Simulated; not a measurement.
# F6CdBr, PBEsol: a self-consistent calculation at fixed positions

Program: an electronic-structure code (development build), plane waves with its own PAW datasets. The cell is a known structure type with other elements put in, then strained and with its atoms displaced. It was generated, and needn't be a real material.

## Input

Lengths are in Å, energies in eV and positions fractional. Keys for the starting density, mixing and convergence are left out.

```yaml
crystal:
  lattice:
    - [5.439552, 0.002313, -0.03462]
    - [-2.717773, 4.655418, -0.021823]
    - [-2.75208, 1.507999, 5.028957]
  atoms:
    - { symbol: F, position: [0.272838, 0.090287, 0.789725] }
    - { symbol: F, position: [0.917814, 0.359187, 0.801031] }
    - { symbol: F, position: [0.608283, 0.772153, 0.755535] }
    - { symbol: F, position: [0.786579, 0.933043, 0.253004] }
    - { symbol: F, position: [0.099897, 0.588833, 0.236999] }
    - { symbol: F, position: [0.386523, 0.256476, 0.225229] }
    - { symbol: Cd, position: [0.470164, 0.507797, 0.44879] }
    - { symbol: Br, position: [0.999623, 0.982171, 0.982623] }
kpoints:
  mp_grid: { grid: [4, 4, 4], shift: [0.5, 0.0, 0.0] }
magnetization:
  spin_polarized: false
scf:
  occupations: { method: fermi_dirac }
  lower_state_search: "off"
hamiltonian:
  pseudopotentials: { kind: paw }
  xc: pbesol
basis:
  ecutwfc: 420
```

## Result

- Free energy: -15715.0357 eV per cell, -1964.3795 eV per atom (its zero depends on the PAW datasets)
- Energy extrapolated to zero smearing: -15714.9441 eV per cell
- Valence electrons: 69
- k-points at the start of the run: 32
- Spin: not polarised

Electrons near each atom are the smooth valence density's integral over a sphere (radii in Å: F 0.96, Cd 1.40, Br 1.40). The spheres may overlap, only waves up to 11 Å⁻¹ are summed, and the values aren't ionic charges.

| Atom | Electrons |
|---|---|
| F 1 | 6.59 |
| F 2 | 6.57 |
| F 3 | 6.59 |
| F 4 | 6.58 |
| F 5 | 6.66 |
| F 6 | 6.63 |
| Cd 7 | 18.75 |
| Br 8 | 6.00 |

Long-wave Fourier components of the smooth valence density, as its integral over the cell times exp(-iG·r), in electrons:

| h k l | d, Å | Re | Im |
|---|---|---|---|
| 0 0 1 | 5.024 | -6.15 | -5.40 |
| 1 -1 -1 | 4.486 | -12.1 | 0.87 |
| 0 1 0 | 4.470 | -9.69 | -1.17 |
| 1 0 0 | 4.460 | -10.3 | -3.84 |
| 1 0 -1 | 4.022 | 22.4 | -1.59 |
| 1 -1 0 | 3.980 | 20.4 | 5.93 |
| 0 1 1 | 3.931 | 19.2 | 4.10 |
| 0 1 -1 | 2.954 | 13.1 | -9.06 |
| 1 -1 -2 | 2.942 | 12.6 | -6.90 |
| 1 0 1 | 2.912 | 12.5 | 3.41 |
| 2 -1 -1 | 2.720 | -1.06 | 2.59 |
| 1 1 0 | 2.697 | 0.45 | 3.42 |
| 1 -2 -1 | 2.695 | -0.74 | -0.43 |
| 1 0 -2 | 2.560 | -8.67 | 2.85 |

This state isn't known to be the ground state.
